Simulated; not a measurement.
# Ce2Sn2Pd2, PBE: a self-consistent calculation at fixed positions

Program: an electronic-structure code (development build), plane waves with its own PAW datasets. The cell is a known structure type with other elements put in, at an estimated volume. It was generated, and needn't be a real material.

## Input

Lengths are in Å, energies in eV and positions fractional. Keys for the starting density, mixing and convergence are left out.

```yaml
crystal:
  lattice:
    - [2.294299, 3.97384, 0.0]
    - [-2.294299, 3.97384, 0.0]
    - [0.0, 0.0, 7.490082]
  atoms:
    - { symbol: Ce, position: [0.0, 0.0, 0.02326] }
    - { symbol: Ce, position: [0.0, 0.0, 0.52326] }
    - { symbol: Sn, position: [0.6667, 0.6666, 0.8014] }
    - { symbol: Sn, position: [0.3334, 0.3333, 0.3014] }
    - { symbol: Pd, position: [0.6667, 0.6666, 0.22] }
    - { symbol: Pd, position: [0.3334, 0.3333, 0.72] }
kpoints:
  mp_grid: { grid: [5, 5, 3], shift: [0.0, 0.0, 0.5] }
magnetization:
  spin_polarized: false
scf:
  occupations: { method: cold, width: 0.0325 }
  lower_state_search: "off"
hamiltonian:
  pseudopotentials: { kind: paw }
  xc: pbe
basis:
  ecutwfc: 420
```

## Result

- Free energy: -39150.0633 eV per cell, -6525.0106 eV per atom (its zero depends on the PAW datasets)
- Energy extrapolated to zero smearing: -39150.0633 eV per cell
- Valence electrons: 88
- k-points at the start of the run: 24
- Spin: not polarised

Electrons near each atom are the smooth valence density's integral over a sphere (radii in Å: Ce 1.40, Sn 1.40, Pd 1.40). The spheres may overlap, only waves up to 11 Å⁻¹ are summed, and the values aren't ionic charges.

| Atom | Electrons |
|---|---|
| Ce 1 | 9.36 |
| Ce 2 | 9.36 |
| Sn 3 | 12.47 |
| Sn 4 | 12.47 |
| Pd 5 | 17.39 |
| Pd 6 | 17.39 |

Long-wave Fourier components of the smooth valence density, as its integral over the cell times exp(-iG·r), in electrons:

| h k l | d, Å | Re | Im |
|---|---|---|---|
| 0 1 0 | 3.974 | -10.7 | -0.01 |
| 1 0 0 | 3.974 | -10.7 | 0.01 |
| 1 1 0 | 3.974 | -10.7 | 0.00 |
| 0 0 2 | 3.745 | -28.5 | -1.89 |
| 0 1 1 | 3.510 | 6.96 | 9.35 |
| 0 1 -1 | 3.510 | -6.97 | 9.34 |
| 1 0 1 | 3.510 | 6.97 | 9.34 |
| 1 0 -1 | 3.510 | -6.96 | 9.35 |
| 1 1 1 | 3.510 | -6.97 | -9.35 |
| 1 1 -1 | 3.510 | 6.97 | -9.35 |
| 0 1 2 | 2.725 | 23.2 | -2.76 |
| 0 1 -2 | 2.725 | 23.2 | 2.77 |
| 1 0 2 | 2.725 | 23.2 | -2.77 |
| 1 0 -2 | 2.725 | 23.2 | 2.76 |

This state isn't known to be the ground state.
